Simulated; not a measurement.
# Fe4Si2O8, PBE: a self-consistent calculation at fixed positions

Program: an electronic-structure code (development build), plane waves with its own PAW datasets. The cell matches entry 9005826 of the Crystallography Open Database, at 1.013 times its volume per atom.

## Input

Lengths are in Å, energies in eV and positions fractional. Keys for the starting density, mixing and convergence are left out.

```yaml
crystal:
  lattice:
    - [0.0, 4.18778236, 4.18778236]
    - [4.18778236, 0.0, 4.18778236]
    - [4.18778236, 4.18778236, 0.0]
  atoms:
    - { symbol: Fe, position: [0.625, 0.625, 0.625] }
    - { symbol: Fe, position: [0.125, 0.625, 0.625] }
    - { symbol: Fe, position: [0.625, 0.625, 0.125] }
    - { symbol: Fe, position: [0.625, 0.125, 0.625] }
    - { symbol: Si, position: [0.0, 0.0, 0.0] }
    - { symbol: Si, position: [0.25, 0.25, 0.25] }
    - { symbol: O, position: [0.3654, 0.3654, 0.3654] }
    - { symbol: O, position: [0.3462, 0.8846, 0.8846] }
    - { symbol: O, position: [0.3654, 0.3654, 0.9038] }
    - { symbol: O, position: [0.8846, 0.3462, 0.8846] }
    - { symbol: O, position: [0.9038, 0.3654, 0.3654] }
    - { symbol: O, position: [0.8846, 0.8846, 0.8846] }
    - { symbol: O, position: [0.3654, 0.9038, 0.3654] }
    - { symbol: O, position: [0.8846, 0.8846, 0.3462] }
kpoints:
  mp_grid: { grid: [4, 4, 4], shift: [0.0, 0.0, 0.0] }
magnetization:
  spin_polarized: true
scf:
  occupations: { method: fermi_dirac }
hamiltonian:
  pseudopotentials: { kind: paw }
  xc: pbe
basis:
  ecutwfc: 420
```

## Result

- Free energy: -23736.6983 eV per cell, -1695.4785 eV per atom (its zero depends on the PAW datasets)
- Energy extrapolated to zero smearing: -23736.5900 eV per cell
- Valence electrons: 120
- k-points at the start of the run: 8
- Spin: collinear
- Total spin moment of the cell: about 16.0 μB

Electrons near each atom are the smooth valence density's integral over a sphere (radii in Å: Fe 1.40, Si 1.40, O 0.95). The spheres may overlap, only waves up to 11 Å⁻¹ are summed, and the values aren't ionic charges. The spin moments are the program's own, from other spheres that don't overlap.

| Atom | Electrons | Spin moment, μB |
|---|---|---|
| Fe 1 | 15.30 | 3.45 |
| Fe 2 | 15.30 | 3.45 |
| Fe 3 | 15.30 | 3.45 |
| Fe 4 | 15.30 | 3.45 |
| Si 5 | 6.41 | 0.01 |
| Si 6 | 6.41 | 0.01 |
| O 7 | 5.79 | 0.14 |
| O 8 | 5.79 | 0.14 |
| O 9 | 5.79 | 0.14 |
| O 10 | 5.79 | 0.14 |
| O 11 | 5.79 | 0.14 |
| O 12 | 5.79 | 0.14 |
| O 13 | 5.79 | 0.14 |
| O 14 | 5.79 | 0.14 |

Long-wave Fourier components of the smooth valence density, as its integral over the cell times exp(-iG·r), in electrons:

| h k l | d, Å | Re | Im |
|---|---|---|---|
| 0 0 1 | 4.836 | -14.3 | 14.3 |
| 0 1 0 | 4.836 | -14.3 | 14.3 |
| 1 0 0 | 4.836 | -14.3 | 14.3 |
| 1 1 1 | 4.836 | -14.3 | -14.3 |
| 0 1 -1 | 2.961 | 2.23 | 0.00 |
| 1 0 -1 | 2.961 | 2.23 | 0.00 |
| 1 1 2 | 2.961 | 2.23 | 0.00 |
| 1 2 1 | 2.961 | 2.23 | 0.00 |
| 1 -1 0 | 2.961 | 2.23 | 0.00 |
| 2 1 1 | 2.961 | 2.23 | 0.00 |
| 0 1 2 | 2.525 | 15.6 | 15.6 |
| 0 2 1 | 2.525 | 15.6 | 15.6 |
| 1 0 2 | 2.525 | 15.6 | 15.6 |
| 1 1 -1 | 2.525 | 15.6 | -15.6 |

This state isn't known to be the ground state.
